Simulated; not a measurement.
# BaYb2NiO5, PBE: a self-consistent calculation at fixed positions

Program: an electronic-structure code (development build), plane waves with its own PAW datasets. The cell matches entry 1006060 of the Crystallography Open Database, at 1.037 times its volume per atom.

## Input

Lengths are in Å, energies in eV and positions fractional. Keys for the starting density, mixing and convergence are left out.

```yaml
crystal:
  lattice:
    - [-1.89529047, 2.88820723, 5.58745327]
    - [1.89529047, -2.88820723, 5.58745327]
    - [1.89529047, 2.88820723, -5.58745327]
  atoms:
    - { symbol: Ba, position: [0.5, 0.5, 0.0] }
    - { symbol: Yb, position: [0.20323, 0.70323, 0.5] }
    - { symbol: Yb, position: [0.79677, 0.29677, 0.5] }
    - { symbol: Ni, position: [0.0, 0.0, 0.0] }
    - { symbol: O, position: [0.3897, 0.1504, 0.2393] }
    - { symbol: O, position: [0.9111, 0.1504, 0.7607] }
    - { symbol: O, position: [0.6103, 0.8496, 0.7607] }
    - { symbol: O, position: [0.0889, 0.8496, 0.2393] }
    - { symbol: O, position: [0.0, 0.5, 0.5] }
kpoints:
  mp_grid: { grid: [4, 5, 6], shift: [0.0, 0.0, 0.5] }
magnetization:
  spin_polarized: true
scf:
  occupations: { method: fermi_dirac, width: 0.0221 }
hamiltonian:
  pseudopotentials: { kind: paw }
  xc: pbe
basis:
  ecutwfc: 420
```

## Result

- Free energy: -42225.4714 eV per cell, -4691.7190 eV per atom (its zero depends on the PAW datasets)
- Energy extrapolated to zero smearing: -42225.4631 eV per cell
- Valence electrons: 106
- k-points at the start of the run: 60
- Spin: collinear
- Total spin moment of the cell: about 0.0 μB

Electrons near each atom are the smooth valence density's integral over a sphere (radii in Å: Ba 1.40, Yb 1.40, Ni 1.38, O 0.95). The spheres may overlap, only waves up to 11 Å⁻¹ are summed, and the values aren't ionic charges. The spin moments are the program's own, from other spheres that don't overlap.

| Atom | Electrons | Spin moment, μB |
|---|---|---|
| Ba 1 | 7.37 | 0.00 |
| Yb 2 | 22.17 | -0.66 |
| Yb 3 | 22.17 | -0.66 |
| Ni 4 | 17.95 | 1.11 |
| O 5 | 5.65 | 0.04 |
| O 6 | 5.65 | 0.04 |
| O 7 | 5.65 | 0.04 |
| O 8 | 5.65 | 0.04 |
| O 9 | 5.77 | 0.00 |

Long-wave Fourier components of the smooth valence density, as its integral over the cell times exp(-iG·r), in electrons:

| h k l | d, Å | Re | Im |
|---|---|---|---|
| 1 1 -1 | 5.588 | -13.0 | 0.00 |
| 0 1 -1 | 5.131 | 27.7 | 0.00 |
| 1 0 0 | 5.131 | 27.7 | 0.00 |
| 0 1 0 | 3.590 | 6.28 | 0.00 |
| 1 0 -1 | 3.590 | 6.28 | 0.00 |
| 0 0 1 | 3.169 | -19.8 | 0.00 |
| 1 -1 0 | 3.169 | -19.8 | 0.00 |
| 1 2 -2 | 3.131 | -12.5 | 0.00 |
| 2 1 -1 | 3.131 | -12.5 | 0.00 |
| 1 -1 1 | 2.888 | 35.2 | 0.00 |
| 2 2 -2 | 2.794 | 18.5 | 0.00 |
| 0 2 -1 | 2.757 | 37.1 | 0.00 |
| 1 1 0 | 2.757 | 37.1 | 0.00 |
| 1 1 -2 | 2.757 | 37.1 | 0.00 |

This state isn't known to be the ground state.
